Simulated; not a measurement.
# YbS, PBE: a self-consistent calculation at fixed positions

Program: an electronic-structure code (development build), plane waves with its own PAW datasets. The cell is a known structure type with other elements put in, then strained and with its atoms displaced. It was generated, and needn't be a real material.

## Input

Lengths are in Å, energies in eV and positions fractional. Keys for the starting density, mixing and convergence are left out.

```yaml
crystal:
  lattice:
    - [0.128342, 2.723113, 2.82012]
    - [2.845016, 0.064573, 2.883889]
    - [2.770693, 2.712559, 0.138896]
  atoms:
    - { symbol: Yb, position: [0.498945, 0.471309, 0.52764] }
    - { symbol: S, position: [0.005354, 0.006108, 0.996894] }
kpoints:
  mp_grid: { grid: [6, 6, 6], shift: [0.0, 0.5, 0.0] }
magnetization:
  spin_polarized: false
scf:
  occupations: { method: fermi_dirac }
  lower_state_search: "off"
hamiltonian:
  pseudopotentials: { kind: paw }
  xc: pbe
basis:
  ecutwfc: 420
```

## Result

- Free energy: -14701.2266 eV per cell, -7350.6133 eV per atom (its zero depends on the PAW datasets)
- Energy extrapolated to zero smearing: -14701.1957 eV per cell
- Valence electrons: 30
- k-points at the start of the run: 108
- Spin: not polarised

Electrons near each atom are the smooth valence density's integral over a sphere (radii in Å: Yb 1.40, S 1.32). The spheres may overlap, only waves up to 11 Å⁻¹ are summed, and the values aren't ionic charges.

| Atom | Electrons |
|---|---|
| Yb 1 | 22.18 |
| S 2 | 5.52 |

Long-wave Fourier components of the smooth valence density, as its integral over the cell times exp(-iG·r), in electrons:

| h k l | d, Å | Re | Im |
|---|---|---|---|
| 1 1 1 | 3.285 | -14.2 | -0.40 |
| 0 1 0 | 3.183 | -13.8 | -3.18 |
| 1 0 0 | 3.090 | -13.9 | -0.21 |
| 0 0 1 | 3.075 | -13.7 | 2.96 |
| 1 1 0 | 2.776 | 17.8 | 2.75 |
| 0 1 1 | 2.738 | 17.8 | 0.06 |
| 1 0 1 | 2.684 | 17.3 | -2.58 |
| 1 2 1 | 2.025 | 12.7 | 2.24 |
| 2 1 1 | 1.956 | 12.3 | 0.17 |
| 1 1 2 | 1.935 | 12.0 | -1.85 |
| 0 1 -1 | 1.905 | 11.2 | 3.86 |
| 1 -1 0 | 1.899 | 11.7 | -1.93 |
| 1 0 -1 | 1.882 | 11.5 | 1.96 |
| 2 2 1 | 1.717 | -9.47 | -2.00 |

This state isn't known to be the ground state.
